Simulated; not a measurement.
# Cl2Ga5Sr3Co2, r2SCAN: a self-consistent calculation at fixed positions

Program: an electronic-structure code (development build), plane waves with its own PAW datasets. The cell is a known structure type with other elements put in, at an estimated volume. It was generated, and needn't be a real material.

## Input

Lengths are in Å, energies in eV and positions fractional. Keys for the starting density, mixing and convergence are left out.

```yaml
crystal:
  lattice:
    - [0.0, 4.20130063, 0.0]
    - [4.20130063, 0.0, 0.0]
    - [2.10064982, 2.10064982, -12.88543947]
  atoms:
    - { symbol: Cl, position: [0.29469, 0.29469, 0.41062] }
    - { symbol: Cl, position: [0.70531, 0.70531, 0.58938] }
    - { symbol: Ga, position: [0.5, 0.5, 0.0] }
    - { symbol: Sr, position: [0.0, 0.0, 0.0] }
    - { symbol: Sr, position: [0.15723, 0.15723, 0.68554] }
    - { symbol: Sr, position: [0.84277, 0.84277, 0.31446] }
    - { symbol: Co, position: [0.4219, 0.4219, 0.1562] }
    - { symbol: Co, position: [0.5781, 0.5781, 0.8438] }
    - { symbol: Ga, position: [0.0899, 0.5899, 0.8202] }
    - { symbol: Ga, position: [0.5899, 0.0899, 0.8202] }
    - { symbol: Ga, position: [0.9101, 0.4101, 0.1798] }
    - { symbol: Ga, position: [0.4101, 0.9101, 0.1798] }
kpoints:
  mp_grid: { grid: [4, 4, 2], shift: [0.5, 0.5, 0.5] }
magnetization:
  spin_polarized: false
scf:
  occupations: { method: fermi_dirac }
  lower_state_search: "off"
hamiltonian:
  pseudopotentials: { kind: paw }
  xc: r2scan
basis:
  ecutwfc: 500
```

## Result

- Free energy: -42050.8759 eV per cell, -3504.2397 eV per atom (its zero depends on the PAW datasets)
- Energy extrapolated to zero smearing: -42050.7861 eV per cell
- Valence electrons: 143
- k-points at the start of the run: 10
- Spin: not polarised

Electrons near each atom are the smooth valence density's integral over a sphere (radii in Å: Cl 1.28, Ga 1.40, Sr 1.40, Co 1.39). The spheres may overlap, only waves up to 11 Å⁻¹ are summed, and the values aren't ionic charges.

| Atom | Electrons |
|---|---|
| Cl 1 | 6.21 |
| Cl 2 | 6.21 |
| Ga 3 | 13.02 |
| Sr 4 | 8.19 |
| Sr 5 | 8.17 |
| Sr 6 | 8.17 |
| Co 7 | 18.03 |
| Co 8 | 18.03 |
| Ga 9 | 12.76 |
| Ga 10 | 12.76 |
| Ga 11 | 12.76 |
| Ga 12 | 12.76 |

Long-wave Fourier components of the smooth valence density, as its integral over the cell times exp(-iG·r), in electrons:

| h k l | d, Å | Re | Im |
|---|---|---|---|
| 0 0 1 | 12.885 | 43.5 | 0.00 |
| 0 0 2 | 6.443 | -28.1 | 0.00 |
| 0 0 3 | 4.295 | -39.9 | 0.00 |
| 0 1 1 | 4.147 | -25.7 | 0.00 |
| 1 0 1 | 4.147 | -25.7 | 0.00 |
| 0 1 0 | 4.147 | -25.7 | 0.00 |
| 1 0 0 | 4.147 | -25.7 | 0.00 |
| 0 1 2 | 3.774 | -11.6 | 0.00 |
| 0 1 -1 | 3.774 | -11.6 | 0.00 |
| 1 0 2 | 3.774 | -11.6 | 0.00 |
| 1 0 -1 | 3.774 | -11.6 | 0.00 |
| 0 1 3 | 3.256 | 10.4 | 0.00 |
| 0 1 -2 | 3.256 | 10.4 | 0.00 |
| 1 0 3 | 3.256 | 10.4 | 0.00 |

This state isn't known to be the ground state.
